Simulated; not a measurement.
# MnSe, a composed functional: a self-consistent calculation at fixed positions

Program: an electronic-structure code (development build), plane waves with its own PAW datasets. The cell is strained, with displaced atoms. It was generated, and needn't be a real material.

## Input

Lengths are in Å, energies in eV and positions fractional. Keys for the starting density, mixing and convergence are left out.

```yaml
crystal:
  lattice:
    - [0.041127, 2.746427, 2.677334]
    - [2.704036, 0.067482, 2.650978]
    - [2.775117, 2.791153, -0.003599]
  atoms:
    - { symbol: Mn, position: [0.99456, 0.011859, 0.99447], spin: 4.5 }
    - { symbol: Se, position: [0.511862, 0.492012, 0.469147], spin: 0.0 }
kpoints:
  mp_grid: { grid: [6, 6, 6], shift: [0, 0, 0] }
magnetization:
  spin_polarized: true
scf:
  occupations: { method: fermi_dirac }
hamiltonian:
  pseudopotentials: { kind: paw }
  xc:
    exchange: pbe
    correlation: pbe
    exx: { coeff: 0.308, omega: 0.18 }
basis:
  ecutwfc: 420
```

## Result

- Free energy: -9371.0169 eV per cell, -4685.5084 eV per atom (its zero depends on the PAW datasets)
- Energy extrapolated to zero smearing: -9371.0168 eV per cell
- Valence electrons: 31
- k-points at the start of the run: 112
- Spin: collinear
- Total spin moment of the cell: about 5.0 μB

Electrons near each atom are the smooth valence density's integral over a sphere (radii in Å: Mn 1.40, Se 1.40). The spheres may overlap, only waves up to 11 Å⁻¹ are summed, and the values aren't ionic charges. The spin moments are the program's own, from other spheres that don't overlap.

| Atom | Electrons | Spin moment, μB |
|---|---|---|
| Mn 1 | 13.86 | 4.53 |
| Se 2 | 15.26 | 0.11 |

Long-wave Fourier components of the smooth valence density, as its integral over the cell times exp(-iG·r), in electrons:

| h k l | d, Å | Re | Im |
|---|---|---|---|
| 0 0 1 | 3.169 | -0.53 | -1.83 |
| 1 1 1 | 3.164 | -0.57 | -1.99 |
| 1 0 0 | 3.103 | -0.67 | 1.20 |
| 0 1 0 | 3.062 | -0.69 | -1.34 |
| 1 0 1 | 2.733 | 19.9 | 1.89 |
| 0 1 1 | 2.717 | 19.6 | 2.07 |
| 1 1 0 | 2.666 | 19.6 | -0.63 |
| 1 1 2 | 1.968 | 14.6 | 2.92 |
| 2 1 1 | 1.917 | 14.7 | 0.91 |
| 1 0 -1 | 1.914 | 14.4 | -1.96 |
| 0 1 -1 | 1.900 | 14.4 | -1.84 |
| 1 2 1 | 1.892 | 14.3 | 1.01 |
| 1 -1 0 | 1.889 | 14.4 | -0.13 |
| 2 1 2 | 1.665 | 0.13 | -1.42 |

This state isn't known to be the ground state.
